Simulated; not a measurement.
# Br6TeCs2, PBE: a self-consistent calculation at fixed positions

Program: an electronic-structure code (development build), plane waves with its own PAW datasets. The cell is strained, with displaced atoms. It was generated, and needn't be a real material.

## Input

Lengths are in Å, energies in eV and positions fractional. Keys for the starting density, mixing and convergence are left out.

```yaml
crystal:
  lattice:
    - [-0.004175, 5.551828, 5.555496]
    - [5.560819, 0.000548, 5.550774]
    - [5.558733, 5.545019, 0.002634]
  atoms:
    - { symbol: Br, position: [0.737469, 0.23104, 0.283582] }
    - { symbol: Br, position: [0.267617, 0.759893, 0.246894] }
    - { symbol: Br, position: [0.264732, 0.744524, 0.734451] }
    - { symbol: Br, position: [0.727855, 0.230703, 0.797036] }
    - { symbol: Br, position: [0.244019, 0.252108, 0.724232] }
    - { symbol: Br, position: [0.746497, 0.756075, 0.244006] }
    - { symbol: Te, position: [0.020856, 0.990439, 0.998664] }
    - { symbol: Cs, position: [0.272205, 0.285865, 0.234851] }
    - { symbol: Cs, position: [0.740847, 0.700819, 0.792063] }
kpoints:
  mp_grid: { grid: [3, 3, 3], shift: [0.5, 0.5, 0.0] }
magnetization:
  spin_polarized: false
scf:
  occupations: { method: fermi_dirac }
  lower_state_search: "off"
hamiltonian:
  pseudopotentials: { kind: paw }
  xc: pbe
basis:
  ecutwfc: 420
```

## Result

- Free energy: -35030.1413 eV per cell, -3892.2379 eV per atom (its zero depends on the PAW datasets)
- Energy extrapolated to zero smearing: -35030.1412 eV per cell
- Valence electrons: 76
- k-points at the start of the run: 14
- Spin: not polarised

Electrons near each atom are the smooth valence density's integral over a sphere (radii in Å: Br 1.40, Te 1.40, Cs 1.40). The spheres may overlap, only waves up to 11 Å⁻¹ are summed, and the values aren't ionic charges.

| Atom | Electrons |
|---|---|
| Br 1 | 5.99 |
| Br 2 | 6.02 |
| Br 3 | 6.00 |
| Br 4 | 6.03 |
| Br 5 | 6.03 |
| Br 6 | 6.01 |
| Te 7 | 13.72 |
| Cs 8 | 6.69 |
| Cs 9 | 6.68 |

Long-wave Fourier components of the smooth valence density, as the integral over the cell of the density times exp(-iG·r), in electrons:

| h k l | d, Å | Re | Im |
|---|---|---|---|
| 1 0 0 | 6.419 | 9.90 | -1.63 |
| 1 1 1 | 6.413 | 16.1 | -0.85 |
| 0 1 0 | 6.412 | 11.8 | 0.72 |
| 0 0 1 | 6.409 | 15.4 | -0.37 |
| 0 1 1 | 5.562 | 11.4 | 0.84 |
| 1 1 0 | 5.552 | 11.9 | 0.24 |
| 1 0 1 | 5.548 | 11.5 | 2.01 |
| 1 -1 0 | 3.930 | 11.4 | -1.58 |
| 1 0 -1 | 3.930 | 11.1 | 0.21 |
| 1 2 1 | 3.929 | 10.8 | -2.33 |
| 2 1 1 | 3.927 | 11.3 | -3.65 |
| 1 1 2 | 3.926 | 11.7 | 1.82 |
| 0 1 -1 | 3.922 | 11.0 | 2.41 |
| 1 -1 -1 | 3.354 | 9.55 | -2.15 |

This state isn't known to be the ground state.
